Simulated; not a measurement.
# Se4BMg, PBE: a self-consistent calculation at fixed positions

Program: an electronic-structure code (development build), plane waves with its own PAW datasets. The cell is a known structure type with other elements put in, at an estimated volume. It was generated, and needn't be a real material.

## Input

Lengths are in Å, energies in eV and positions fractional. Keys for the starting density, mixing and convergence are left out.

```yaml
crystal:
  lattice:
    - [0.0, 5.455052, 0.0]
    - [5.818722, 0.0, 0.0]
    - [2.909361, 2.727526, -4.69654]
  atoms:
    - { symbol: Se, position: [0.405, 0.315, 0.77] }
    - { symbol: Se, position: [0.825, 0.915, 0.77] }
    - { symbol: Se, position: [0.595, 0.085, 0.23] }
    - { symbol: Se, position: [0.175, 0.685, 0.23] }
    - { symbol: B, position: [0.5, 0.0, 0.0] }
    - { symbol: Mg, position: [0.0, 0.0, 0.0] }
kpoints:
  mp_grid: { grid: [4, 4, 4], shift: [0.0, 0.0, 0.0] }
magnetization:
  spin_polarized: false
scf:
  occupations: { method: methfessel_paxton, width: 0.1779 }
  lower_state_search: "off"
hamiltonian:
  pseudopotentials: { kind: paw }
  xc: pbe
basis:
  ecutwfc: 420
```

## Result

- Free energy: -23953.9834 eV per cell, -3992.3306 eV per atom (its zero depends on the PAW datasets)
- Energy extrapolated to zero smearing: -23953.9824 eV per cell
- Valence electrons: 77
- k-points at the start of the run: 18
- Spin: not polarised

Electrons near each atom are the smooth valence density's integral over a sphere (radii in Å: Se 1.40, B 1.15, Mg 1.40). The spheres may overlap, only waves up to 11 Å⁻¹ are summed, and the values aren't ionic charges.

| Atom | Electrons |
|---|---|
| Se 1 | 15.13 |
| Se 2 | 15.13 |
| Se 3 | 15.13 |
| Se 4 | 15.13 |
| B 5 | 3.41 |
| Mg 6 | 10.02 |

Long-wave Fourier components of the smooth valence density, as its integral over the cell times exp(-iG·r), in electrons:

| h k l | d, Å | Re | Im |
|---|---|---|---|
| 0 1 0 | 4.947 | 23.3 | 0.00 |
| 0 1 1 | 4.947 | 23.3 | 0.00 |
| 1 0 0 | 4.717 | -3.76 | 0.00 |
| 1 0 1 | 4.717 | -3.76 | 0.00 |
| 0 0 1 | 4.697 | 17.2 | 0.00 |
| 1 1 1 | 3.980 | 2.24 | 0.00 |
| 1 -1 0 | 3.980 | 2.24 | 0.00 |
| 1 1 0 | 3.036 | 5.32 | 40.0 |
| 1 1 2 | 3.036 | 5.32 | -40.0 |
| 1 -1 1 | 3.036 | 5.32 | 40.0 |
| 1 -1 -1 | 3.036 | 5.32 | -40.0 |
| 0 2 1 | 2.909 | -26.0 | 0.00 |
| 0 1 2 | 2.757 | 1.01 | 0.00 |
| 0 1 -1 | 2.757 | 1.01 | 0.00 |

This state isn't known to be the ground state.
